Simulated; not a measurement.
# Br6Ca2Cs2, r2SCAN: a self-consistent calculation at fixed positions

Program: an electronic-structure code (development build), plane waves with its own PAW datasets. The cell is a known structure type with other elements put in, at an estimated volume. It was generated, and needn't be a real material.

## Input

Lengths are in Å, energies in eV and positions fractional. Keys for the starting density, mixing and convergence are left out.

```yaml
crystal:
  lattice:
    - [3.901413, 6.757444, 0.0]
    - [-3.901413, 6.757444, 0.0]
    - [0.0, 0.0, 6.690193]
  atoms:
    - { symbol: Br, position: [0.1614, 0.6772, 0.2715] }
    - { symbol: Br, position: [0.3228, 0.8386, 0.7715] }
    - { symbol: Br, position: [0.1614, 0.1614, 0.2715] }
    - { symbol: Br, position: [0.8386, 0.3228, 0.7715] }
    - { symbol: Br, position: [0.6772, 0.1614, 0.2715] }
    - { symbol: Br, position: [0.8386, 0.8386, 0.7715] }
    - { symbol: Ca, position: [0.0, 0.0, 0.9954] }
    - { symbol: Ca, position: [0.0, 0.0, 0.4954] }
    - { symbol: Cs, position: [0.3333, 0.3334, 0.75] }
    - { symbol: Cs, position: [0.6666, 0.6667, 0.25] }
kpoints:
  mp_grid: { grid: [3, 3, 3], shift: [0.0, 0.0, 0.0] }
magnetization:
  spin_polarized: false
scf:
  occupations: { method: fermi_dirac }
  lower_state_search: "off"
hamiltonian:
  pseudopotentials: { kind: paw }
  xc: r2scan
basis:
  ecutwfc: 500
```

## Result

- Free energy: -31793.9158 eV per cell, -3179.3916 eV per atom (its zero depends on the PAW datasets)
- Energy extrapolated to zero smearing: -31793.9158 eV per cell
- Valence electrons: 80
- k-points at the start of the run: 10
- Spin: not polarised

Electrons near each atom are the smooth valence density's integral over a sphere (radii in Å: Br 1.40, Ca 1.40, Cs 1.40). The spheres may overlap, only waves up to 11 Å⁻¹ are summed, and the values aren't ionic charges.

| Atom | Electrons |
|---|---|
| Br 1 | 6.18 |
| Br 2 | 6.18 |
| Br 3 | 6.18 |
| Br 4 | 6.18 |
| Br 5 | 6.18 |
| Br 6 | 6.18 |
| Ca 7 | 8.63 |
| Ca 8 | 8.63 |
| Cs 9 | 6.67 |
| Cs 10 | 6.67 |

Long-wave Fourier components of the smooth valence density, as its integral over the cell times exp(-iG·r), in electrons:

| h k l | d, Å | Re | Im |
|---|---|---|---|
| 0 1 0 | 6.757 | 17.5 | 0.00 |
| 1 0 0 | 6.757 | 17.5 | 0.00 |
| 1 1 0 | 6.757 | 17.5 | 0.00 |
| 0 1 1 | 4.754 | 1.56 | 1.09 |
| 0 1 -1 | 4.754 | -1.56 | 1.09 |
| 1 0 1 | 4.754 | 1.56 | 1.09 |
| 1 0 -1 | 4.754 | -1.56 | 1.09 |
| 1 1 1 | 4.754 | -1.56 | -1.09 |
| 1 1 -1 | 4.754 | 1.56 | -1.09 |
| 1 -1 0 | 3.901 | 14.1 | 0.01 |
| 1 2 0 | 3.901 | 14.1 | 0.00 |
| 2 1 0 | 3.901 | 14.1 | 0.00 |
| 0 2 0 | 3.379 | -1.94 | 0.00 |
| 2 0 0 | 3.379 | -1.94 | 0.00 |

This state isn't known to be the ground state.
